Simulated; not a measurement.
# BrC, PBE: a self-consistent calculation at fixed positions

Program: an electronic-structure code (development build), plane waves with its own PAW datasets. The cell is a known structure type with other elements put in, then strained and with its atoms displaced. It was generated, and needn't be a real material.

## Input

Lengths are in Å, energies in eV and positions fractional. Keys for the starting density, mixing and convergence are left out.

```yaml
crystal:
  lattice:
    - [1.643313, 3.038636, 0.008265]
    - [-1.734077, 3.091038, 0.027327]
    - [-0.018608, 0.020059, 3.359841]
  atoms:
    - { symbol: Br, position: [0.998543, 0.998097, 0.00074] }
    - { symbol: C, position: [0.634234, 0.672388, 0.507662] }
kpoints:
  mp_grid: { grid: [6, 6, 5], shift: [0.5, 0.5, 0.0] }
magnetization:
  spin_polarized: false
scf:
  occupations: { method: fermi_dirac }
  lower_state_search: "off"
hamiltonian:
  pseudopotentials: { kind: paw }
  xc: pbe
basis:
  ecutwfc: 420
```

## Result

- Free energy: -3028.4416 eV per cell, -1514.2208 eV per atom (its zero depends on the PAW datasets)
- Energy extrapolated to zero smearing: -3028.4114 eV per cell
- Valence electrons: 11
- k-points at the start of the run: 90
- Spin: not polarised

Electrons near each atom are the smooth valence density's integral over a sphere (radii in Å: Br 1.40, C 1.06). The spheres may overlap, only waves up to 11 Å⁻¹ are summed, and the values aren't ionic charges.

| Atom | Electrons |
|---|---|
| Br 1 | 5.90 |
| C 2 | 3.04 |

Long-wave Fourier components of the smooth valence density, as its integral over the cell times exp(-iG·r), in electrons:

| h k l | d, Å | Re | Im |
|---|---|---|---|
| 0 0 1 | 3.360 | 0.89 | 0.10 |
| 1 1 0 | 3.064 | 2.08 | -1.98 |
| 0 1 0 | 2.995 | 1.75 | 1.92 |
| 1 0 0 | 2.920 | 1.25 | 1.58 |
| 1 1 1 | 2.277 | 1.90 | 1.28 |
| 0 1 1 | 2.253 | 1.89 | -1.21 |
| 1 1 -1 | 2.251 | 1.72 | 1.31 |
| 0 1 -1 | 2.219 | 1.91 | -1.11 |
| 1 0 -1 | 2.208 | 2.13 | -0.93 |
| 1 0 1 | 2.200 | 2.01 | -1.01 |
| 1 2 0 | 1.771 | 0.98 | 0.09 |
| 2 1 0 | 1.725 | 0.83 | 0.23 |
| 1 -1 0 | 1.688 | 0.77 | 0.14 |
| 0 0 2 | 1.680 | 0.77 | -0.06 |

This state isn't known to be the ground state.
